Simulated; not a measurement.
# I8Zn2Li2, a composed functional +U: a self-consistent calculation at fixed positions

Program: an electronic-structure code (development build), plane waves with its own PAW datasets. The cell is a known structure type with other elements put in, then strained and with its atoms displaced. It was generated, and needn't be a real material.

## Input

Lengths are in Å, energies in eV and positions fractional. Keys for the starting density, mixing and convergence are left out.

```yaml
crystal:
  lattice:
    - [10.956265, 0.022095, 6.081501]
    - [-0.049806, 4.171623, 0.109687]
    - [-3.478995, 0.195617, 5.923071]
  atoms:
    - { symbol: I, position: [0.11834, 0.982446, 0.313187] }
    - { symbol: I, position: [0.390538, 0.486595, 0.185074] }
    - { symbol: I, position: [0.878199, 0.04214, 0.697773] }
    - { symbol: I, position: [0.620246, 0.482118, 0.827361] }
    - { symbol: Zn, position: [0.996543, 0.035606, 0.010083] }
    - { symbol: Zn, position: [0.493753, 0.529413, 0.501287] }
    - { symbol: I, position: [0.140272, 0.336846, 0.841477] }
    - { symbol: I, position: [0.356214, 0.864999, 0.672362] }
    - { symbol: I, position: [0.859785, 0.634384, 0.181379] }
    - { symbol: I, position: [0.638513, 0.158756, 0.344323] }
    - { symbol: Li, position: [0.998507, 0.516214, 0.486033] }
    - { symbol: Li, position: [0.49531, 0.990349, 0.015634] }
kpoints:
  mp_grid: { grid: [2, 4, 3], shift: [0.5, 0.0, 0.5] }
magnetization:
  spin_polarized: false
scf:
  occupations: { method: fermi_dirac }
  lower_state_search: "off"
hamiltonian:
  pseudopotentials: { kind: paw }
  xc: { exchange: r2scan, correlation: pbesol }
  hubbard:
    projectors: all-electron-ortho-atomic
    sites: [{ species: I, l: p, u_eff: 1.76 }]
basis:
  ecutwfc: 500
```

## Result

- Free energy: -67377.9864 eV per cell, -5614.8322 eV per atom (its zero depends on the PAW datasets)
- Energy extrapolated to zero smearing: -67377.8549 eV per cell
- Valence electrons: 166
- k-points at the start of the run: 12
- Spin: not polarised

Electrons near each atom are the smooth valence density's integral over a sphere (radii in Å: I 1.40, Zn 1.40, Li 1.40). The spheres may overlap, only waves up to 11 Å⁻¹ are summed, and the values aren't ionic charges.

| Atom | Electrons |
|---|---|
| I 1 | 15.17 |
| I 2 | 15.21 |
| I 3 | 15.15 |
| I 4 | 15.13 |
| Zn 5 | 11.27 |
| Zn 6 | 11.16 |
| I 7 | 15.16 |
| I 8 | 15.14 |
| I 9 | 15.13 |
| I 10 | 15.10 |
| Li 11 | 2.59 |
| Li 12 | 2.59 |

Eigenvalues of the Hubbard occupation matrices (for one spin):

- I 1 5p: 0.81 0.96 0.97
- I 2 5p: 0.83 0.95 0.96
- I 3 5p: 0.80 0.95 0.97
- I 4 5p: 0.82 0.95 0.96
- I 7 5p: 0.79 0.95 0.97
- I 8 5p: 0.83 0.94 0.95
- I 9 5p: 0.81 0.95 0.96
- I 10 5p: 0.83 0.93 0.95

Long-wave Fourier components of the smooth valence density, as its integral over the cell times exp(-iG·r), in electrons:

| h k l | d, Å | Re | Im |
|---|---|---|---|
| 1 0 0 | 12.527 | -0.56 | 0.49 |
| 0 0 1 | 6.859 | 1.34 | -1.41 |
| 2 0 0 | 6.263 | 20.3 | 1.08 |
| 1 0 -1 | 6.079 | 14.9 | 0.41 |
| 1 0 1 | 5.955 | 20.6 | -0.71 |
| 2 0 -1 | 4.683 | 1.56 | 3.03 |
| 2 0 1 | 4.570 | 0.54 | -4.72 |
| 3 0 0 | 4.176 | -1.83 | -1.49 |
| 0 1 0 | 4.167 | -0.24 | -6.89 |
| 1 1 0 | 3.960 | 35.3 | -6.01 |
| 1 -1 0 | 3.947 | 28.3 | 0.31 |
| 0 1 1 | 3.655 | -5.45 | -1.42 |
| 3 0 -1 | 3.606 | 19.5 | -1.32 |
| 3 0 1 | 3.528 | -10.3 | 2.46 |

This state isn't known to be the ground state.
